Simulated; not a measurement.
# NiCl2, PBE: a self-consistent calculation at fixed positions

Program: an electronic-structure code (development build), plane waves with its own PAW datasets. The cell is a known structure type with other elements put in, then strained and with its atoms displaced. It was generated, and needn't be a real material.

## Input

Lengths are in Å, energies in eV and positions fractional. Keys for the starting density, mixing and convergence are left out.

```yaml
crystal:
  lattice:
    - [1.746036, 3.025284, 0.016187]
    - [-1.769097, 3.038599, 0.000561]
    - [0.033393, -2.005384, 5.716674]
  atoms:
    - { symbol: Ni, position: [0.012323, 0.942253, 0.024799] }
    - { symbol: Cl, position: [0.2494, 0.261679, 0.754903] }
    - { symbol: Cl, position: [0.739095, 0.800658, 0.242715] }
kpoints:
  mp_grid: { grid: [6, 6, 3], shift: [0.5, 0.5, 0.0] }
magnetization:
  spin_polarized: false
scf:
  occupations: { method: fermi_dirac }
  lower_state_search: "off"
hamiltonian:
  pseudopotentials: { kind: paw }
  xc: pbe
basis:
  ecutwfc: 420
```

## Result

- Free energy: -7999.6170 eV per cell, -2666.5390 eV per atom (its zero depends on the PAW datasets)
- Energy extrapolated to zero smearing: -7999.5138 eV per cell
- Valence electrons: 32
- k-points at the start of the run: 54
- Spin: not polarised

Electrons near each atom are the smooth valence density's integral over a sphere (radii in Å: Ni 1.38, Cl 1.28). The spheres may overlap, only waves up to 11 Å⁻¹ are summed, and the values aren't ionic charges.

| Atom | Electrons |
|---|---|
| Ni 1 | 17.45 |
| Cl 2 | 6.15 |
| Cl 3 | 6.27 |

Long-wave Fourier components of the smooth valence density, as its integral over the cell times exp(-iG·r), in electrons:

| h k l | d, Å | Re | Im |
|---|---|---|---|
| 0 0 1 | 5.722 | 16.6 | -2.49 |
| 0 1 0 | 3.001 | 13.4 | 4.62 |
| 1 0 0 | 2.990 | 13.2 | -1.05 |
| 1 1 -1 | 2.983 | 11.3 | 5.91 |
| 0 1 -1 | 2.879 | 5.19 | 7.93 |
| 1 1 0 | 2.864 | 6.30 | 4.80 |
| 0 0 2 | 2.861 | 6.14 | -4.19 |
| 1 0 -1 | 2.849 | 6.70 | 0.86 |
| 1 0 1 | 2.488 | 16.9 | -2.63 |
| 0 1 1 | 2.481 | 16.8 | 1.60 |
| 1 1 -2 | 2.470 | 14.8 | 6.06 |
| 0 1 -2 | 2.286 | 8.15 | 7.49 |
| 1 1 1 | 2.279 | 11.6 | 1.50 |
| 1 0 -2 | 2.260 | 11.0 | 2.68 |

This state isn't known to be the ground state.
